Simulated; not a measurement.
# Hg2La2Cs2Se6, r2SCAN: a self-consistent calculation at fixed positions

Program: an electronic-structure code (development build), plane waves with its own PAW datasets. The cell is a slab in vacuum. It was generated, and needn't be a real material.

## Input

Lengths are in Å, energies in eV and positions fractional. Keys for the starting density, mixing and convergence are left out.

```yaml
crystal:
  lattice:
    - [11.173042, 0.0, 0.0]
    - [-0.11152, 4.328537, 0.0]
    - [0.0, 0.0, 20.121849]
  atoms:
    - { symbol: Hg, position: [0.760451, 0.85951, 0.272171] }
    - { symbol: Hg, position: [0.268502, 0.860507, 0.214391] }
    - { symbol: La, position: [0.997922, 0.302878, 0.23414] }
    - { symbol: La, position: [0.494468, 0.330779, 0.241475] }
    - { symbol: Cs, position: [0.745111, 0.848121, 0.063102] }
    - { symbol: Cs, position: [0.243179, 0.293676, 0.039608] }
    - { symbol: Se, position: [0.932151, 0.831221, 0.331281] }
    - { symbol: Se, position: [0.438134, 0.844855, 0.134376] }
    - { symbol: Se, position: [0.050329, 0.790229, 0.131677] }
    - { symbol: Se, position: [0.569748, 0.838453, 0.332284] }
    - { symbol: Se, position: [0.746724, 0.275577, 0.194682] }
    - { symbol: Se, position: [0.236716, 0.301148, 0.286911] }
kpoints:
  mp_grid: { grid: [2, 4, 1], shift: [0.5, 0.0, 0.0] }
magnetization:
  spin_polarized: false
scf:
  occupations: { method: fermi_dirac, width: 0.0633 }
  lower_state_search: "off"
hamiltonian:
  pseudopotentials: { kind: paw }
  xc: r2scan
basis:
  ecutwfc: 500
```

## Result

- Free energy: -84439.6665 eV per cell, -7036.6389 eV per atom (its zero depends on the PAW datasets)
- Energy extrapolated to zero smearing: -84439.6664 eV per cell
- Valence electrons: 176
- k-points at the start of the run: 4
- Spin: not polarised

Electrons near each atom are the smooth valence density's integral over a sphere (radii in Å: Hg 1.40, La 1.40, Cs 1.40, Se 1.40). The spheres may overlap, only waves up to 11 Å⁻¹ are summed, and the values aren't ionic charges.

| Atom | Electrons |
|---|---|
| Hg 1 | 18.99 |
| Hg 2 | 18.72 |
| La 3 | 8.18 |
| La 4 | 8.16 |
| Cs 5 | 6.69 |
| Cs 6 | 6.69 |
| Se 7 | 15.29 |
| Se 8 | 15.14 |
| Se 9 | 15.07 |
| Se 10 | 15.15 |
| Se 11 | 15.32 |
| Se 12 | 15.16 |

Long-wave Fourier components of the smooth valence density, as its integral over the cell times exp(-iG·r), in electrons:

| h k l | d, Å | Re | Im |
|---|---|---|---|
| 0 0 1 | 20.122 | 26.9 | -147 |
| 1 0 0 | 11.169 | 0.64 | 2.27 |
| 0 0 2 | 10.061 | -87.0 | -23.0 |
| 1 0 1 | 9.766 | 4.22 | -12.2 |
| 1 0 -1 | 9.766 | -4.19 | -11.7 |
| 1 0 2 | 7.475 | -15.7 | -5.25 |
| 1 0 -2 | 7.475 | 16.5 | -6.65 |
| 0 0 3 | 6.707 | 2.01 | 37.5 |
| 1 0 3 | 5.750 | -1.16 | 13.2 |
| 1 0 -3 | 5.750 | 5.07 | 14.4 |
| 2 0 0 | 5.585 | -18.5 | 4.44 |
| 2 0 1 | 5.381 | -3.03 | 17.4 |
| 2 0 -1 | 5.381 | -12.5 | -15.1 |
| 0 0 4 | 5.030 | 11.7 | -18.7 |

This state isn't known to be the ground state.
